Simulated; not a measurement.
# Cd4Sb4Ca2, PBE: a self-consistent calculation at fixed positions

Program: an electronic-structure code (development build), plane waves with its own PAW datasets. The cell is disordered. It was generated, and needn't be a real material.

## Input

Lengths are in Å, energies in eV and positions fractional. Keys for the starting density, mixing and convergence are left out.

```yaml
crystal:
  lattice:
    - [7.972582, -0.132362, 1.198928]
    - [-1.036987, 6.342647, 1.345531]
    - [-1.730756, -0.770715, 6.034448]
  atoms:
    - { symbol: Cd, position: [0.134536, 0.206666, 0.931166] }
    - { symbol: Cd, position: [0.82355, 0.042723, 0.153035] }
    - { symbol: Cd, position: [0.327606, 0.50685, 0.609284] }
    - { symbol: Cd, position: [0.44526, 0.302086, 0.25954] }
    - { symbol: Sb, position: [0.409429, 0.876168, 0.116552] }
    - { symbol: Sb, position: [0.672145, 0.676088, 0.430287] }
    - { symbol: Sb, position: [0.077824, 0.606144, 0.115513] }
    - { symbol: Sb, position: [0.920213, 0.352461, 0.506341] }
    - { symbol: Ca, position: [0.684565, 0.59621, 0.93264] }
    - { symbol: Ca, position: [0.144983, 0.931982, 0.528462] }
kpoints:
  mp_grid: { grid: [3, 3, 3], shift: [0.0, 0.5, 0.5] }
magnetization:
  spin_polarized: false
scf:
  occupations: { method: fermi_dirac, width: 0.0318 }
  lower_state_search: "off"
hamiltonian:
  pseudopotentials: { kind: paw }
  xc: pbe
basis:
  ecutwfc: 420
```

## Result

- Free energy: -62590.1433 eV per cell, -6259.0143 eV per atom (its zero depends on the PAW datasets)
- Energy extrapolated to zero smearing: -62590.1325 eV per cell
- Valence electrons: 160
- k-points at the start of the run: 14
- Spin: not polarised

Electrons near each atom are the smooth valence density's integral over a sphere (radii in Å: Cd 1.40, Sb 1.40, Ca 1.40). The spheres may overlap, only waves up to 11 Å⁻¹ are summed, and the values aren't ionic charges.

| Atom | Electrons |
|---|---|
| Cd 1 | 18.67 |
| Cd 2 | 18.66 |
| Cd 3 | 18.67 |
| Cd 4 | 18.67 |
| Sb 5 | 13.00 |
| Sb 6 | 13.08 |
| Sb 7 | 13.01 |
| Sb 8 | 12.98 |
| Ca 9 | 8.38 |
| Ca 10 | 8.30 |

Long-wave Fourier components of the smooth valence density, as its integral over the cell times exp(-iG·r), in electrons:

| h k l | d, Å | Re | Im |
|---|---|---|---|
| 1 0 0 | 7.932 | 2.39 | -14.1 |
| 0 1 0 | 6.464 | -15.6 | -11.8 |
| 0 0 1 | 6.239 | 5.73 | -31.2 |
| 1 -1 0 | 5.359 | 22.6 | 20.9 |
| 1 0 -1 | 5.194 | -6.78 | -14.8 |
| 0 1 1 | 4.745 | 25.4 | -19.9 |
| 1 1 0 | 4.723 | -0.51 | -3.11 |
| 1 0 1 | 4.658 | 25.1 | 8.25 |
| 1 -1 -1 | 4.437 | 5.54 | -6.67 |
| 0 1 -1 | 4.271 | 25.1 | 10.4 |
| 2 0 0 | 3.966 | -3.88 | 9.39 |
| 1 1 1 | 3.785 | 8.71 | -0.82 |
| 1 -1 1 | 3.774 | -11.8 | 12.9 |
| 1 1 -1 | 3.747 | -33.5 | -2.13 |

This state isn't known to be the ground state.
